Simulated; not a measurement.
# Rb4Se6Ge2, a composed functional: a self-consistent calculation at fixed positions

Program: an electronic-structure code (development build), plane waves with its own PAW datasets. The cell is a slab in vacuum. It was generated, and needn't be a real material.

## Input

Lengths are in Å, energies in eV and positions fractional. Keys for the starting density, mixing and convergence are left out.

```yaml
crystal:
  lattice:
    - [6.998316, 0.0, 0.0]
    - [3.608285, 6.868519, 0.0]
    - [0.0, 0.0, 23.66888529]
  atoms:
    - { symbol: Rb, position: [0.017315, 0.352529, 0.44828522] }
    - { symbol: Rb, position: [0.514053, 0.441666, 0.55176163] }
    - { symbol: Se, position: [0.863937, 0.775164, 0.35912126] }
    - { symbol: Se, position: [0.693619, 0.02482, 0.64087874] }
    - { symbol: Ge, position: [0.756055, 0.990963, 0.44107694] }
    - { symbol: Ge, position: [0.813443, 0.819237, 0.56127334] }
    - { symbol: Se, position: [0.08716, 0.887628, 0.51021672] }
    - { symbol: Se, position: [0.473407, 0.948869, 0.5070069] }
    - { symbol: Rb, position: [0.338738, 0.808716, 0.37225013] }
    - { symbol: Rb, position: [0.176473, 0.042356, 0.63910432] }
    - { symbol: Se, position: [0.579865, 0.343075, 0.41540808] }
    - { symbol: Se, position: [0.963268, 0.499214, 0.57767189] }
kpoints:
  mp_grid: { grid: [3, 3, 1], shift: [0.5, 0.5, 0.0] }
magnetization:
  spin_polarized: false
scf:
  occupations: { method: gaussian, width: 0.0743 }
  lower_state_search: "off"
hamiltonian:
  pseudopotentials: { kind: paw }
  xc:
    exchange: { pbe: { weight: 1.0, kappa: 0.486, mu: 0.122 } }
    correlation: pbe
efield:
  axis: 3
  dipole_correction: true
  amplitude: -0.289
basis:
  ecutwfc: 420
```

## Result

- Free energy: -53808.5313 eV per cell, -4484.0443 eV per atom (its zero depends on the PAW datasets)
- Energy extrapolated to zero smearing: -53808.5313 eV per cell
- Valence electrons: 160
- k-points at the start of the run: 5
- Spin: not polarised

Electrons near each atom are the smooth valence density's integral over a sphere (radii in Å: Rb 1.40, Se 1.40, Ge 1.40). The spheres may overlap, only waves up to 11 Å⁻¹ are summed, and the values aren't ionic charges.

| Atom | Electrons |
|---|---|
| Rb 1 | 7.46 |
| Rb 2 | 7.45 |
| Se 3 | 14.88 |
| Se 4 | 14.98 |
| Ge 5 | 12.75 |
| Ge 6 | 13.13 |
| Se 7 | 14.96 |
| Se 8 | 14.96 |
| Rb 9 | 7.43 |
| Rb 10 | 7.44 |
| Se 11 | 14.93 |
| Se 12 | 15.08 |

Long-wave Fourier components of the smooth valence density, as its integral over the cell times exp(-iG·r), in electrons:

| h k l | d, Å | Re | Im |
|---|---|---|---|
| 0 0 1 | 23.669 | -134 | 1.85 |
| 0 0 2 | 11.834 | 72.5 | -2.94 |
| 0 0 3 | 7.890 | -11.5 | 3.69 |
| 0 1 0 | 6.869 | 35.6 | 22.6 |
| 0 1 1 | 6.596 | -20.7 | -9.64 |
| 0 1 -1 | 6.596 | -35.2 | -26.1 |
| 1 1 0 | 6.276 | -13.1 | 30.5 |
| 1 0 0 | 6.195 | 8.70 | 36.8 |
| 1 1 1 | 6.066 | 12.7 | -32.4 |
| 1 1 -1 | 6.066 | 7.14 | -14.0 |
| 1 0 1 | 5.994 | -5.98 | -24.3 |
| 1 0 -1 | 5.994 | -7.46 | -32.8 |
| 0 1 2 | 5.941 | 8.67 | 0.14 |
| 0 1 -2 | 5.941 | 15.3 | 15.1 |

This state isn't known to be the ground state.
